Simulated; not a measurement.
# NiF6Sn, r2SCAN +U with spin-orbit coupling: a self-consistent calculation at fixed positions

Program: an electronic-structure code (development build), plane waves with its own PAW datasets. The cell is a known structure type with other elements put in, then strained and with its atoms displaced. It was generated, and needn't be a real material.

## Input

Lengths are in Å, energies in eV and positions fractional. Keys for the starting density, mixing and convergence are left out.

```yaml
crystal:
  lattice:
    - [5.215397, 0.015476, 0.012793]
    - [-2.594296, 4.499315, 0.009336]
    - [-2.591948, 1.510635, 4.621114]
  atoms:
    - { symbol: Ni, position: [0.513041, 0.509579, 0.507764], spin: 2, spin_axis: [-0.47045, 0.27419, 0.83875] }
    - { symbol: F, position: [0.433865, 0.972698, 0.254341] }
    - { symbol: F, position: [0.023293, 0.18696, 0.250151] }
    - { symbol: F, position: [0.809982, 0.593254, 0.246472] }
    - { symbol: F, position: [0.555148, 0.009685, 0.72177] }
    - { symbol: F, position: [0.991006, 0.839034, 0.749329] }
    - { symbol: F, position: [0.207102, 0.431693, 0.744982] }
    - { symbol: Sn, position: [0.002382, 0.972968, 0.011907] }
kpoints:
  mp_grid: { grid: [4, 4, 4], shift: [0.0, 0.5, 0.5] }
magnetization:
  noncollinear: true
  spin_orbit: true
scf:
  occupations: { method: fermi_dirac }
hamiltonian:
  pseudopotentials: { kind: paw_fr }
  xc: r2scan
  hubbard:
    projectors: all-electron-ortho-atomic
    sites: [{ species: Ni, l: d, u_eff: 2.84 }]
basis:
  ecutwfc: 500
```

## Result

- Free energy: -16729.9947 eV per cell, -2091.2493 eV per atom (its zero depends on the PAW datasets)
- Energy extrapolated to zero smearing: -16729.9947 eV per cell
- Valence electrons: 74
- k-points at the start of the run: 64
- Spin: spinor wavefunctions
- Total spin moment of the cell: about (-0.9, 0.6, 1.7) μB

Electrons near each atom are the smooth valence density's integral over a sphere (radii in Å: Ni 1.38, F 0.96, Sn 1.40). The spheres may overlap, only waves up to 11 Å⁻¹ are summed, and the values aren't ionic charges. The spin moments are the program's own, under a smooth weight round each atom that overlaps its neighbours', so an atom can show some of a neighbour's spin and they needn't add up to the total.

| Atom | Electrons | Spin moment (x, y, z), μB |
|---|---|---|
| Ni 1 | 16.36 | -0.85, 0.49, 1.51 |
| F 2 | 6.72 | -0.02, 0.01, 0.03 |
| F 3 | 6.71 | -0.01, 0.01, 0.02 |
| F 4 | 6.79 | -0.01, 0.01, 0.02 |
| F 5 | 6.68 | -0.01, 0.01, 0.03 |
| F 6 | 6.79 | -0.01, 0.01, 0.02 |
| F 7 | 6.68 | -0.02, 0.01, 0.03 |
| Sn 8 | 12.92 | 0.00, 0.00, 0.00 |

Eigenvalues of the Hubbard occupation matrices (spin and orbital together):

- Ni 1 3d: 0.05 0.07 1.00 1.00 1.00 1.00 1.00 1.00 1.00 1.00

Long-wave Fourier components of the smooth valence density, as the integral over the cell of the density times exp(-iG·r), in electrons:

| h k l | d, Å | Re | Im |
|---|---|---|---|
| 0 0 1 | 4.622 | -6.34 | -0.08 |
| 1 0 0 | 4.312 | -0.15 | -0.14 |
| 1 -1 -1 | 4.282 | 1.28 | -2.31 |
| 0 1 0 | 4.277 | 2.20 | 3.61 |
| 0 1 1 | 3.791 | 19.0 | -0.11 |
| 1 -1 0 | 3.777 | 20.7 | -1.42 |
| 1 0 -1 | 3.776 | 19.0 | 0.75 |
| 1 0 1 | 2.762 | 26.1 | -2.89 |
| 1 -1 -2 | 2.746 | 21.6 | -0.99 |
| 0 1 -1 | 2.739 | 21.9 | 1.48 |
| 1 1 0 | 2.610 | 6.84 | -0.92 |
| 2 -1 -1 | 2.608 | 6.15 | -1.13 |
| 1 -2 -1 | 2.597 | 5.27 | -2.87 |
| 0 1 2 | 2.369 | -10.5 | 0.20 |

This state isn't known to be the ground state.
